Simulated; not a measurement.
# Ba2FeMoO6, PBE: a self-consistent calculation at fixed positions

Program: an electronic-structure code (development build), plane waves with its own PAW datasets. The cell is strained, with displaced atoms. It was generated, and needn't be a real material.

## Input

Lengths are in Å, energies in eV and positions fractional. Keys for the starting density, mixing and convergence are left out.

```yaml
crystal:
  lattice:
    - [-0.164668, 4.146936, 3.772795]
    - [4.103007, -0.170896, 3.779023]
    - [4.098705, 4.148863, -0.166594]
  atoms:
    - { symbol: Ba, position: [0.262372, 0.246078, 0.26646] }
    - { symbol: Ba, position: [0.744563, 0.750583, 0.740263] }
    - { symbol: Fe, position: [0.506743, 0.488145, 0.497267] }
    - { symbol: Mo, position: [0.991125, 0.988053, 0.00849] }
    - { symbol: O, position: [0.747889, 0.234092, 0.242678] }
    - { symbol: O, position: [0.238994, 0.758841, 0.245963] }
    - { symbol: O, position: [0.249212, 0.761703, 0.74426] }
    - { symbol: O, position: [0.757765, 0.25342, 0.744784] }
    - { symbol: O, position: [0.239515, 0.215548, 0.769175] }
    - { symbol: O, position: [0.760208, 0.738781, 0.254703] }
kpoints:
  mp_grid: { grid: [4, 4, 4], shift: [0.5, 0.0, 0.0] }
magnetization:
  spin_polarized: false
scf:
  occupations: { method: fermi_dirac }
  lower_state_search: "off"
hamiltonian:
  pseudopotentials: { kind: paw }
  xc: pbe
basis:
  ecutwfc: 420
```

## Result

- Free energy: -24746.3398 eV per cell, -2474.6340 eV per atom (its zero depends on the PAW datasets)
- Energy extrapolated to zero smearing: -24746.2950 eV per cell
- Valence electrons: 86
- k-points at the start of the run: 32
- Spin: not polarised

Electrons near each atom are the smooth valence density's integral over a sphere (radii in Å: Ba 1.40, Fe 1.40, Mo 1.40, O 0.95). The spheres may overlap, only waves up to 11 Å⁻¹ are summed, and the values aren't ionic charges.

| Atom | Electrons |
|---|---|
| Ba 1 | 7.42 |
| Ba 2 | 7.41 |
| Fe 3 | 15.69 |
| Mo 4 | 13.41 |
| O 5 | 5.65 |
| O 6 | 5.63 |
| O 7 | 5.63 |
| O 8 | 5.62 |
| O 9 | 5.73 |
| O 10 | 5.74 |

Long-wave Fourier components of the smooth valence density, as its integral over the cell times exp(-iG·r), in electrons:

| h k l | d, Å | Re | Im |
|---|---|---|---|
| 0 0 1 | 4.785 | -3.68 | -0.78 |
| 0 1 0 | 4.773 | -1.04 | -0.12 |
| 1 0 0 | 4.765 | -2.54 | 1.15 |
| 1 1 1 | 4.520 | 0.65 | 0.22 |
| 1 0 1 | 4.228 | 22.4 | -0.50 |
| 0 1 1 | 4.178 | 22.3 | 1.58 |
| 1 1 0 | 3.854 | 22.2 | 0.22 |
| 1 -1 0 | 3.035 | 16.7 | -3.40 |
| 0 1 -1 | 2.913 | 16.3 | 0.24 |
| 1 1 2 | 2.912 | 15.9 | -0.67 |
| 1 0 -1 | 2.893 | 16.0 | -0.43 |
| 2 1 1 | 2.788 | 15.1 | 0.60 |
| 1 2 1 | 2.776 | 15.4 | -0.48 |
| 1 -1 1 | 2.576 | -4.27 | 0.49 |

This state isn't known to be the ground state.
